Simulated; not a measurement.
# Si2Lu2Cu2, a composed functional: a self-consistent calculation at fixed positions

Program: an electronic-structure code (development build), plane waves with its own PAW datasets. The cell is a crystal's, with a point defect. It was generated, and needn't be a real material.

## Input

Lengths are in Å, energies in eV and positions fractional. Keys for the starting density, mixing and convergence are left out.

```yaml
crystal:
  lattice:
    - [2.067061, 3.538476, 0.008649]
    - [-2.0463, 3.526489, 0.021122]
    - [-0.021261, 0.0293, 7.008]
  atoms:
    - { symbol: Si, position: [0.319516, 0.341257, 0.750455] }
    - { symbol: Si, position: [0.665047, 0.652232, 0.247285] }
    - { symbol: Lu, position: [0.352353, 0.326761, 0.268307] }
    - { symbol: Cu, position: [0.650484, 0.704057, 0.755889], spin: 1.0 }
    - { symbol: Cu, position: [0.026044, 0.943283, 0.003965], spin: 1.0 }
    - { symbol: Lu, position: [0.028719, 0.968976, 0.511195] }
kpoints:
  mp_grid: { grid: [3, 3, 2], shift: [0, 0, 0] }
magnetization:
  spin_polarized: true
scf:
  occupations: { method: methfessel_paxton, width: 0.0687 }
hamiltonian:
  pseudopotentials: { kind: paw }
  xc:
    exchange: pbe
    correlation: pbe
    exx: [{ coeff: 0.212, omega: 0.45 }, { coeff: 0.035 }]
basis:
  ecutwfc: 420
```

## Result

The hybrid ran on the mesh above. Its free energy and density were then corrected to a 5×5×3 mesh, by adding the change that a PBE run showed between the two meshes.

- Free energy: -43982.9862 eV per cell, -7330.4977 eV per atom (its zero depends on the PAW datasets)
- Valence electrons: 96
- k-points at the start of the run: 10
- Spin: collinear
- Total spin moment of the cell: about 0.1 μB

Electrons near each atom are the smooth valence density's integral over a sphere (radii in Å: Si 1.40, Lu 1.40, Cu 1.40). The spheres may overlap, only waves up to 11 Å⁻¹ are summed, and the values aren't ionic charges. The spin moments are the program's own, from other spheres that don't overlap.

| Atom | Electrons | Spin moment, μB |
|---|---|---|
| Si 1 | 3.44 | 0.01 |
| Si 2 | 3.94 | 0.00 |
| Lu 3 | 23.56 | 0.01 |
| Cu 4 | 18.81 | 0.01 |
| Cu 5 | 18.30 | 0.00 |
| Lu 6 | 23.08 | 0.03 |

Long-wave Fourier components of the smooth valence density, as the integral over the cell of the density times exp(-iG·r), in electrons:

| h k l | d, Å | Re | Im |
|---|---|---|---|
| 0 0 1 | 7.008 | -6.87 | -3.72 |
| 1 0 0 | 3.564 | 11.9 | -8.34 |
| 0 1 0 | 3.546 | 18.0 | 7.48 |
| 1 1 0 | 3.532 | 14.9 | 7.65 |
| 0 0 2 | 3.504 | -3.08 | 1.94 |
| 1 0 -1 | 3.178 | 22.1 | 0.05 |
| 0 1 1 | 3.176 | -30.4 | 9.04 |
| 1 0 1 | 3.175 | -25.5 | 5.67 |
| 1 1 1 | 3.165 | 23.1 | -0.54 |
| 0 1 -1 | 3.152 | 25.4 | -0.70 |
| 1 1 -1 | 3.144 | -27.8 | 1.19 |
| 0 1 2 | 2.504 | 41.3 | 3.43 |
| 1 0 -2 | 2.500 | 43.6 | 1.69 |
| 1 1 2 | 2.498 | 40.9 | -4.95 |

This state isn't known to be the ground state. The atoms' spin moments are those before the correction to the finer mesh.
